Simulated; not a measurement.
# GeCs2F6, r2SCAN: a self-consistent calculation at fixed positions

Program: an electronic-structure code (development build), plane waves with its own PAW datasets. The cell is a slab in vacuum. It was generated, and needn't be a real material.

## Input

Lengths are in Å, energies in eV and positions fractional. Keys for the starting density, mixing and convergence are left out.

```yaml
crystal:
  lattice:
    - [6.395475, 0.0, 0.0]
    - [3.019721, -5.428292, 0.0]
    - [0.0, 0.0, 14.316006]
  atoms:
    - { symbol: Ge, position: [0.18052, 0.166404, 0.177902] }
    - { symbol: Cs, position: [0.46275, 0.48949, 0.285187] }
    - { symbol: Cs, position: [0.802435, 0.854987, 0.096928] }
    - { symbol: F, position: [0.450459, 0.039596, 0.259026] }
    - { symbol: F, position: [0.001425, 0.426072, 0.248811] }
    - { symbol: F, position: [0.889201, 0.308072, 0.095327] }
    - { symbol: F, position: [0.295572, 0.900624, 0.115687] }
    - { symbol: F, position: [0.287665, 0.350142, 0.11112] }
    - { symbol: F, position: [0.050254, 0.047422, 0.260865] }
kpoints:
  mp_grid: { grid: [3, 4, 1], shift: [0.0, 0.5, 0.0] }
magnetization:
  spin_polarized: false
scf:
  occupations: { method: fermi_dirac, width: 0.1058 }
  lower_state_search: "off"
hamiltonian:
  pseudopotentials: { kind: paw }
  xc: r2scan
basis:
  ecutwfc: 500
```

## Result

- Free energy: -20541.5179 eV per cell, -2282.3909 eV per atom (its zero depends on the PAW datasets)
- Energy extrapolated to zero smearing: -20541.5179 eV per cell
- Valence electrons: 74
- k-points at the start of the run: 6
- Spin: not polarised

Electrons near each atom are the smooth valence density's integral over a sphere (radii in Å: Ge 1.40, Cs 1.40, F 0.96). The spheres may overlap, only waves up to 11 Å⁻¹ are summed, and the values aren't ionic charges.

| Atom | Electrons |
|---|---|
| Ge 1 | 14.99 |
| Cs 2 | 6.68 |
| Cs 3 | 6.68 |
| F 4 | 6.74 |
| F 5 | 6.79 |
| F 6 | 6.71 |
| F 7 | 6.82 |
| F 8 | 6.73 |
| F 9 | 6.78 |

Long-wave Fourier components of the smooth valence density, as its integral over the cell times exp(-iG·r), in electrons:

| h k l | d, Å | Re | Im |
|---|---|---|---|
| 0 0 1 | 14.316 | 26.6 | -59.3 |
| 0 0 2 | 7.158 | -27.7 | -31.8 |
| 1 0 0 | 5.589 | 9.40 | -19.0 |
| 1 1 0 | 5.431 | -11.3 | -17.5 |
| 0 1 0 | 5.428 | 9.48 | -20.1 |
| 1 0 1 | 5.206 | -11.0 | -12.7 |
| 1 0 -1 | 5.206 | 24.2 | 1.62 |
| 1 1 1 | 5.078 | -22.1 | 3.29 |
| 1 1 -1 | 5.078 | 8.93 | -15.7 |
| 0 1 1 | 5.076 | -12.6 | -14.7 |
| 0 1 -1 | 5.076 | 22.4 | 1.42 |
| 0 0 3 | 4.772 | -15.0 | 3.36 |
| 1 0 2 | 4.405 | -13.3 | 3.95 |
| 1 0 -2 | 4.405 | 7.75 | 21.3 |

This state isn't known to be the ground state.
